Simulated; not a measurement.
# Te2Dy, r2SCAN: a self-consistent calculation at fixed positions

Program: an electronic-structure code (development build), plane waves with its own PAW datasets. The cell is a crystal's, with a point defect. It was generated, and needn't be a real material.

## Input

Lengths are in Å, energies in eV and positions fractional. Keys for the starting density, mixing and convergence are left out.

```yaml
crystal:
  lattice:
    - [4.380721, 0.036707, 0.017978]
    - [-2.158571, 3.850365, 0.005277]
    - [-2.149513, 1.298934, 7.407977]
  atoms:
    - { symbol: Te, position: [0.270795, 0.765516, 0.76599] }
    - { symbol: Te, position: [0.751971, 0.250306, 0.231307] }
    - { symbol: Dy, position: [0.525861, 0.5549, 0.490338] }
kpoints:
  mp_grid: { grid: [5, 5, 3], shift: [0.0, 0.0, 0.5] }
magnetization:
  spin_polarized: false
scf:
  occupations: { method: fermi_dirac }
  lower_state_search: standard
hamiltonian:
  pseudopotentials: { kind: paw }
  xc: r2scan
basis:
  ecutwfc: 500
```

## Result

- Free energy: -24605.8972 eV per cell, -8201.9657 eV per atom (its zero depends on the PAW datasets)
- Energy extrapolated to zero smearing: -24605.7409 eV per cell
- Valence electrons: 52
- k-points at the start of the run: 38
- Spin: not polarised

Electrons near each atom are the smooth valence density's integral over a sphere (radii in Å: Te 1.40, Dy 1.40). The spheres may overlap, only waves up to 11 Å⁻¹ are summed, and the values aren't ionic charges.

| Atom | Electrons |
|---|---|
| Te 1 | 14.01 |
| Te 2 | 14.05 |
| Dy 3 | 17.66 |

Long-wave Fourier components of the smooth valence density, as the integral over the cell of the density times exp(-iG·r), in electrons:

| h k l | d, Å | Re | Im |
|---|---|---|---|
| 0 0 1 | 7.412 | -14.8 | -1.08 |
| 0 1 0 | 3.806 | -12.5 | 4.85 |
| 1 0 0 | 3.790 | -15.5 | 2.45 |
| 1 -1 -1 | 3.729 | -16.3 | -1.71 |
| 0 0 2 | 3.706 | -7.38 | 1.37 |
| 0 1 1 | 3.662 | -8.03 | -3.10 |
| 1 0 -1 | 3.617 | -7.88 | -1.40 |
| 1 -1 0 | 3.587 | -7.78 | 3.04 |
| 1 0 1 | 3.175 | 32.4 | -2.54 |
| 0 1 -1 | 3.164 | 31.5 | -6.27 |
| 1 -1 -2 | 3.124 | 31.9 | 0.04 |
| 0 1 2 | 2.929 | -16.7 | 2.93 |
| 1 0 -2 | 2.891 | -14.5 | 3.68 |
| 1 -1 1 | 2.887 | -13.9 | -2.94 |

This state isn't known to be the ground state. Spin polarisation was switched off, and a magnetic state may lie much lower.
